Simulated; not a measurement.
# Cu2O6Ni2F2, a composed functional: a self-consistent calculation at fixed positions

Program: an electronic-structure code (development build), plane waves with its own PAW datasets. The cell is a known structure type with other elements put in, at an estimated volume. It was generated, and needn't be a real material.

## Input

Lengths are in Å, energies in eV and positions fractional. Keys for the starting density, mixing and convergence are left out.

```yaml
crystal:
  lattice:
    - [3.5033534, 5.27923934, 0.0]
    - [-3.5354781, 5.27923934, 0.0]
    - [0.30429374, 0.40267316, 3.59370661]
  atoms:
    - { symbol: Cu, position: [0.6478, 0.8063, 0.2875] }
    - { symbol: Cu, position: [0.3522, 0.1937, 0.7125] }
    - { symbol: O, position: [0.3049, 0.4942, 0.7178] }
    - { symbol: O, position: [0.6951, 0.5058, 0.2822] }
    - { symbol: O, position: [0.396, 0.8862, 0.6806] }
    - { symbol: O, position: [0.604, 0.1138, 0.3194] }
    - { symbol: Ni, position: [0.1629, 0.7815, 0.7345] }
    - { symbol: Ni, position: [0.8371, 0.2185, 0.2655] }
    - { symbol: O, position: [0.079, 0.8547, 0.2483] }
    - { symbol: O, position: [0.921, 0.1453, 0.7517] }
    - { symbol: F, position: [0.848, 0.7577, 0.8282] }
    - { symbol: F, position: [0.152, 0.2423, 0.1718] }
kpoints:
  mp_grid: { grid: [3, 3, 5], shift: [0.5, 0.0, 0.0] }
magnetization:
  spin_polarized: false
scf:
  occupations: { method: cold, width: 0.0272 }
  lower_state_search: "off"
hamiltonian:
  pseudopotentials: { kind: paw }
  xc:
    exchange: { pbe: { weight: 1.0, kappa: 0.69, mu: 0.248 } }
    correlation: pbesol
basis:
  ecutwfc: 420
```

## Result

- Free energy: -30019.0544 eV per cell, -2501.5879 eV per atom (its zero depends on the PAW datasets)
- Energy extrapolated to zero smearing: -30019.0543 eV per cell
- Valence electrons: 124
- k-points at the start of the run: 23
- Spin: not polarised

Electrons near each atom are the smooth valence density's integral over a sphere (radii in Å: Cu 1.40, O 0.95, Ni 1.38, F 0.96). The spheres may overlap, only waves up to 11 Å⁻¹ are summed, and the values aren't ionic charges.

| Atom | Electrons |
|---|---|
| Cu 1 | 19.30 |
| Cu 2 | 19.30 |
| O 3 | 5.58 |
| O 4 | 5.58 |
| O 5 | 5.62 |
| O 6 | 5.62 |
| Ni 7 | 18.77 |
| Ni 8 | 18.77 |
| O 9 | 5.52 |
| O 10 | 5.52 |
| F 11 | 6.67 |
| F 12 | 6.67 |

Long-wave Fourier components of the smooth valence density, as its integral over the cell times exp(-iG·r), in electrons:

| h k l | d, Å | Re | Im |
|---|---|---|---|
| 0 1 0 | 5.865 | 23.1 | 0.00 |
| 1 0 0 | 5.798 | 0.98 | 0.00 |
| 1 1 0 | 5.246 | -1.72 | 0.00 |
| 0 0 1 | 3.594 | -10.4 | 0.00 |
| 1 -1 0 | 3.507 | 1.04 | 0.00 |
| 1 0 1 | 3.252 | 57.1 | 0.00 |
| 1 2 0 | 3.146 | -9.11 | 0.00 |
| 1 1 1 | 3.132 | -19.8 | 0.00 |
| 2 1 0 | 3.115 | 46.0 | 0.00 |
| 0 1 -1 | 3.076 | 3.82 | 0.00 |
| 0 1 1 | 3.053 | -11.0 | 0.00 |
| 0 2 0 | 2.932 | -48.9 | 0.00 |
| 2 0 0 | 2.899 | -23.2 | 0.00 |
| 1 0 -1 | 2.889 | -36.0 | 0.00 |

This state isn't known to be the ground state.
